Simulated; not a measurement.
# Ag2Al2S4, r2SCAN: a self-consistent calculation at fixed positions

Program: an electronic-structure code (development build), plane waves with its own PAW datasets. The cell is strained, with displaced atoms. It was generated, and needn't be a real material.

## Input

Lengths are in Å, energies in eV and positions fractional. Keys for the starting density, mixing and convergence are left out.

```yaml
crystal:
  lattice:
    - [0.167472, 5.6718, 0.029142]
    - [6.014582, 0.167472, -0.213785]
    - [3.283602, 2.893385, -5.193813]
  atoms:
    - { symbol: Ag, position: [0.013214, 0.006249, 0.00751] }
    - { symbol: Ag, position: [0.74368, 0.26908, 0.490638] }
    - { symbol: Al, position: [0.515796, 0.494949, 0.001417] }
    - { symbol: Al, position: [0.257127, 0.767523, 0.494502] }
    - { symbol: S, position: [0.363394, 0.428219, 0.742518] }
    - { symbol: S, position: [0.560437, 0.104116, 0.263586] }
    - { symbol: S, position: [0.871283, 0.828599, 0.748422] }
    - { symbol: S, position: [0.144074, 0.605422, 0.263731] }
kpoints:
  mp_grid: { grid: [4, 4, 4], shift: [0.0, 0.0, 0.0] }
magnetization:
  spin_polarized: false
scf:
  occupations: { method: methfessel_paxton, width: 0.0112 }
  lower_state_search: "off"
hamiltonian:
  pseudopotentials: { kind: paw }
  xc: r2scan
basis:
  ecutwfc: 500
```

## Result

- Free energy: -19918.2514 eV per cell, -2489.7814 eV per atom (its zero depends on the PAW datasets)
- Energy extrapolated to zero smearing: -19918.2514 eV per cell
- Valence electrons: 68
- k-points at the start of the run: 36
- Spin: not polarised

Electrons near each atom are the smooth valence density's integral over a sphere (radii in Å: Ag 1.40, Al 1.40, S 1.32). The spheres may overlap, only waves up to 11 Å⁻¹ are summed, and the values aren't ionic charges.

| Atom | Electrons |
|---|---|
| Ag 1 | 18.03 |
| Ag 2 | 18.04 |
| Al 3 | 2.31 |
| Al 4 | 2.66 |
| S 5 | 5.52 |
| S 6 | 5.62 |
| S 7 | 5.49 |
| S 8 | 5.45 |

Long-wave Fourier components of the smooth valence density, as the integral over the cell of the density times exp(-iG·r), in electrons:

| h k l | d, Å | Re | Im |
|---|---|---|---|
| 0 1 1 | 5.341 | 13.8 | 11.4 |
| 0 0 1 | 5.091 | -1.06 | -1.74 |
| 0 1 0 | 5.007 | 11.0 | -13.2 |
| 1 0 0 | 4.979 | 12.7 | 11.4 |
| 1 0 1 | 4.922 | 14.6 | -14.6 |
| 1 1 1 | 4.242 | -0.36 | -1.19 |
| 1 -1 0 | 4.003 | -0.04 | -2.82 |
| 1 1 2 | 3.329 | 29.2 | -14.6 |
| 1 -1 -1 | 3.240 | 28.5 | -10.2 |
| 1 1 0 | 3.193 | 25.6 | 8.32 |
| 1 -1 1 | 3.061 | 26.0 | 12.0 |
| 0 1 2 | 3.051 | 13.4 | -15.1 |
| 0 2 1 | 2.997 | 16.3 | -4.78 |
| 1 0 -1 | 2.929 | 13.0 | -13.3 |

This state isn't known to be the ground state.
